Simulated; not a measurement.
# Al2Ti2Cu4, PBE: a self-consistent calculation at fixed positions

Program: an electronic-structure code (development build), plane waves with its own PAW datasets. The cell is strained, with displaced atoms. It was generated, and needn't be a real material.

## Input

Lengths are in Å, energies in eV and positions fractional. Keys for the starting density, mixing and convergence are left out.

```yaml
crystal:
  lattice:
    - [-6.054309, 3.025981, 3.025216]
    - [3.02942, -0.003113, 3.032861]
    - [3.026122, 3.023729, 0.000185]
  atoms:
    - { symbol: Al, position: [0.012594, 0.012262, 0.97275] }
    - { symbol: Al, position: [0.499959, 0.511903, 0.496762] }
    - { symbol: Ti, position: [0.25829, 0.749584, 0.764094], spin: 1, spin_axis: [0.24879, -0.62003, -0.74408] }
    - { symbol: Ti, position: [0.752749, 0.210047, 0.272299], spin: 1, spin_axis: [0.5183, 0.27942, -0.80826] }
    - { symbol: Cu, position: [0.12741, 0.392059, 0.356565], spin: 1, spin_axis: [-0.66334, -0.74202, -0.09685] }
    - { symbol: Cu, position: [0.634098, 0.884617, 0.884591], spin: 1, spin_axis: [-0.39053, -0.13711, -0.91032] }
    - { symbol: Cu, position: [0.373453, 0.128051, 0.144366], spin: 1, spin_axis: [0.26692, 0.91608, -0.29925] }
    - { symbol: Cu, position: [0.860752, 0.627143, 0.608495], spin: 1, spin_axis: [-0.42347, 0.61112, -0.66873] }
kpoints:
  mp_grid: { grid: [3, 5, 5], shift: [0.5, 0.0, 0.5] }
magnetization:
  noncollinear: true
  spin_orbit: false
scf:
  occupations: { method: gaussian, width: 0.0467 }
hamiltonian:
  pseudopotentials: { kind: paw }
  xc: pbe
basis:
  ecutwfc: 420
```

## Result

- Free energy: -32577.2492 eV per cell, -4072.1561 eV per atom (its zero depends on the PAW datasets)
- Energy extrapolated to zero smearing: -32577.2470 eV per cell
- Valence electrons: 106
- k-points at the start of the run: 75
- Spin: spinor wavefunctions, with every site's spin moment under 0.01 μB

Electrons near each atom are the smooth valence density's integral over a sphere (radii in Å: Al 1.40, Ti 1.40, Cu 1.40). The spheres may overlap, only waves up to 11 Å⁻¹ are summed, and the values aren't ionic charges.

| Atom | Electrons |
|---|---|
| Al 1 | 2.31 |
| Al 2 | 2.37 |
| Ti 3 | 11.00 |
| Ti 4 | 11.03 |
| Cu 5 | 18.79 |
| Cu 6 | 18.76 |
| Cu 7 | 18.80 |
| Cu 8 | 18.76 |

Long-wave Fourier components of the smooth valence density, as the integral over the cell of the density times exp(-iG·r), in electrons:

| h k l | d, Å | Re | Im |
|---|---|---|---|
| 1 0 0 | 6.989 | -0.89 | 1.31 |
| 0 1 0 | 3.657 | 1.55 | 0.77 |
| 1 -1 -1 | 3.651 | -0.83 | 2.59 |
| 0 0 1 | 3.649 | -0.97 | -4.19 |
| 1 -1 0 | 3.500 | -13.6 | 2.74 |
| 0 1 1 | 3.495 | -13.5 | -0.06 |
| 1 0 -1 | 3.495 | -10.7 | -1.57 |
| 2 0 0 | 3.494 | -19.8 | 0.84 |
| 1 1 0 | 3.031 | -42.7 | 3.76 |
| 2 -1 -1 | 3.027 | -42.6 | -4.51 |
| 1 0 1 | 3.025 | -42.4 | -3.08 |
| 2 -1 0 | 2.780 | -1.18 | 3.16 |
| 2 0 -1 | 2.778 | 1.05 | -1.81 |
| 1 1 1 | 2.777 | 3.06 | 5.01 |

This state isn't known to be the ground state.
